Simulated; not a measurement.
# Pb2H4Cl2F2, r2SCAN: a self-consistent calculation at fixed positions

Program: an electronic-structure code (development build), plane waves with its own PAW datasets. The cell is a known structure type with other elements put in, at an estimated volume. It was generated, and needn't be a real material.

## Input

Lengths are in Å, energies in eV and positions fractional. Keys for the starting density, mixing and convergence are left out.

```yaml
crystal:
  lattice:
    - [7.593089, 0.0, 0.0]
    - [0.0, 4.653623, 0.0]
    - [-1.759843, 0.0, 5.351032]
  atoms:
    - { symbol: Pb, position: [0.1916, 0.8602, 0.3506], spin: 0.1 }
    - { symbol: Pb, position: [0.8084, 0.3602, 0.6494], spin: 0.1 }
    - { symbol: H, position: [0.15, 0.6089, 0.292], spin: 0.1 }
    - { symbol: H, position: [0.85, 0.1089, 0.708], spin: 0.1 }
    - { symbol: H, position: [0.265, 0.894, 0.572], spin: 0.1 }
    - { symbol: H, position: [0.735, 0.394, 0.428], spin: 0.1 }
    - { symbol: Cl, position: [0.3661, 0.9939, 0.1699], spin: 0.1 }
    - { symbol: Cl, position: [0.6339, 0.4939, 0.8301], spin: 0.1 }
    - { symbol: F, position: [0.014, 0.0425, 0.2628], spin: 0.1 }
    - { symbol: F, position: [0.986, 0.5425, 0.7372], spin: 0.1 }
kpoints:
  mp_grid: { grid: [3, 4, 4], shift: [0.5, 0.0, 0.0] }
magnetization:
  spin_polarized: true
scf:
  occupations: { method: fermi_dirac, width: 0.0772 }
hamiltonian:
  pseudopotentials: { kind: paw }
  xc: r2scan
basis:
  ecutwfc: 500
total_charge: -1.0
```

## Result

- Free energy: -27649.9542 eV per cell, -2764.9954 eV per atom (its zero depends on the PAW datasets)
- Energy extrapolated to zero smearing: -27649.9172 eV per cell
- Valence electrons: 61
- k-points at the start of the run: 21
- Spin: collinear
- Total spin moment of the cell: about 0.5 μB

Electrons near each atom are the smooth valence density's integral over a sphere (radii in Å: Pb 1.40, H 0.66, Cl 1.28, F 0.96). The spheres may overlap, only waves up to 11 Å⁻¹ are summed, and the values aren't ionic charges. The spin moments are the program's own, from other spheres that don't overlap.

| Atom | Electrons | Spin moment, μB |
|---|---|---|
| Pb 1 | 15.31 | 0.00 |
| Pb 2 | 15.31 | 0.00 |
| H 3 | 1.16 | 0.00 |
| H 4 | 1.16 | 0.00 |
| H 5 | 1.20 | 0.00 |
| H 6 | 1.20 | 0.00 |
| Cl 7 | 6.68 | 0.01 |
| Cl 8 | 6.68 | 0.01 |
| F 9 | 7.26 | 0.01 |
| F 10 | 7.26 | 0.01 |

Long-wave Fourier components of the smooth valence density, as its integral over the cell times exp(-iG·r), in electrons:

| h k l | d, Å | Re | Im |
|---|---|---|---|
| 1 0 0 | 7.213 | 14.8 | 0.00 |
| 0 0 1 | 5.351 | -10.7 | 0.00 |
| 1 0 -1 | 5.133 | 15.9 | 0.00 |
| 1 1 0 | 3.910 | 15.3 | -19.3 |
| 1 -1 0 | 3.910 | -15.3 | -19.3 |
| 1 0 1 | 3.771 | -28.8 | 0.00 |
| 2 0 0 | 3.607 | -4.58 | 0.00 |
| 2 0 -1 | 3.548 | 13.2 | 0.00 |
| 0 1 1 | 3.511 | 8.38 | -25.7 |
| 0 1 -1 | 3.511 | -8.38 | 25.7 |
| 1 1 -1 | 3.448 | -9.27 | 12.5 |
| 1 -1 -1 | 3.448 | 9.27 | 12.5 |
| 1 1 1 | 2.930 | -6.40 | -4.80 |
| 1 -1 1 | 2.930 | 6.40 | -4.80 |

This state isn't known to be the ground state.
